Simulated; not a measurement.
# Co2Cl4, a composed functional: a self-consistent calculation at fixed positions

Program: an electronic-structure code (development build), plane waves with its own PAW datasets. The cell matches entry 1011293 of the Crystallography Open Database, at 0.967 times its volume per atom.

## Input

Lengths are in Å, energies in eV and positions fractional. Keys for the starting density, mixing and convergence are left out.

```yaml
crystal:
  lattice:
    - [11.17560907, 3.35602822, 0.0]
    - [10.16779685, 4.88272364, 2.98867631]
    - [11.17560907, 1.52669542, 2.98867631]
  atoms:
    - { symbol: Co, position: [0.0, 0.0, 0.0], spin: 3.0 }
    - { symbol: Co, position: [0.5, 0.5, 0.5], spin: -3.0 }
    - { symbol: Cl, position: [0.125, 0.125, 0.125] }
    - { symbol: Cl, position: [0.625, 0.625, 0.625] }
    - { symbol: Cl, position: [0.375, 0.375, 0.375] }
    - { symbol: Cl, position: [0.875, 0.875, 0.875] }
kpoints:
  mp_grid: { grid: [6, 6, 6], shift: [0.0, 0.0, 0.0] }
magnetization:
  spin_polarized: true
scf:
  occupations: { method: gaussian, width: 0.224 }
hamiltonian:
  pseudopotentials: { kind: paw }
  xc: { exchange: r2scan, correlation: pbe }
basis:
  ecutwfc: 500
```

## Result

- Free energy: -14602.7499 eV per cell, -2433.7916 eV per atom (its zero depends on the PAW datasets)
- Energy extrapolated to zero smearing: -14602.7499 eV per cell
- Valence electrons: 62
- k-points at the start of the run: 32
- Spin: collinear
- Total spin moment of the cell: about 0.0 μB

Electrons near each atom are the smooth valence density's integral over a sphere (radii in Å: Co 1.39, Cl 1.28). The spheres may overlap, only waves up to 11 Å⁻¹ are summed, and the values aren't ionic charges. The spin moments are the program's own, from other spheres that don't overlap.

| Atom | Electrons | Spin moment, μB |
|---|---|---|
| Co 1 | 16.02 | 2.66 |
| Co 2 | 16.02 | -2.66 |
| Cl 3 | 6.28 | -0.12 |
| Cl 4 | 6.28 | 0.12 |
| Cl 5 | 6.28 | 0.12 |
| Cl 6 | 6.28 | -0.12 |

Long-wave Fourier components of the smooth valence density, as its integral over the cell times exp(-iG·r), in electrons:

| h k l | d, Å | Re | Im |
|---|---|---|---|
| 2 2 2 | 5.746 | 30.5 | 0.00 |
| 0 1 1 | 2.989 | 24.7 | 0.00 |
| 1 1 0 | 2.989 | 24.7 | 0.00 |
| 1 0 1 | 2.989 | 24.7 | 0.00 |
| 4 4 4 | 2.873 | 11.2 | 0.00 |
| 1 1 2 | 2.862 | 11.2 | 0.00 |
| 2 1 1 | 2.862 | 11.2 | 0.00 |
| 1 2 1 | 2.862 | 11.2 | 0.00 |
| 2 3 3 | 2.481 | 32.4 | 0.00 |
| 3 2 3 | 2.481 | 32.4 | 0.00 |
| 3 3 2 | 2.481 | 32.4 | 0.00 |
| 3 3 4 | 2.278 | 21.1 | 0.00 |
| 3 4 3 | 2.278 | 21.1 | 0.00 |
| 4 3 3 | 2.278 | 21.1 | 0.00 |

This state isn't known to be the ground state.
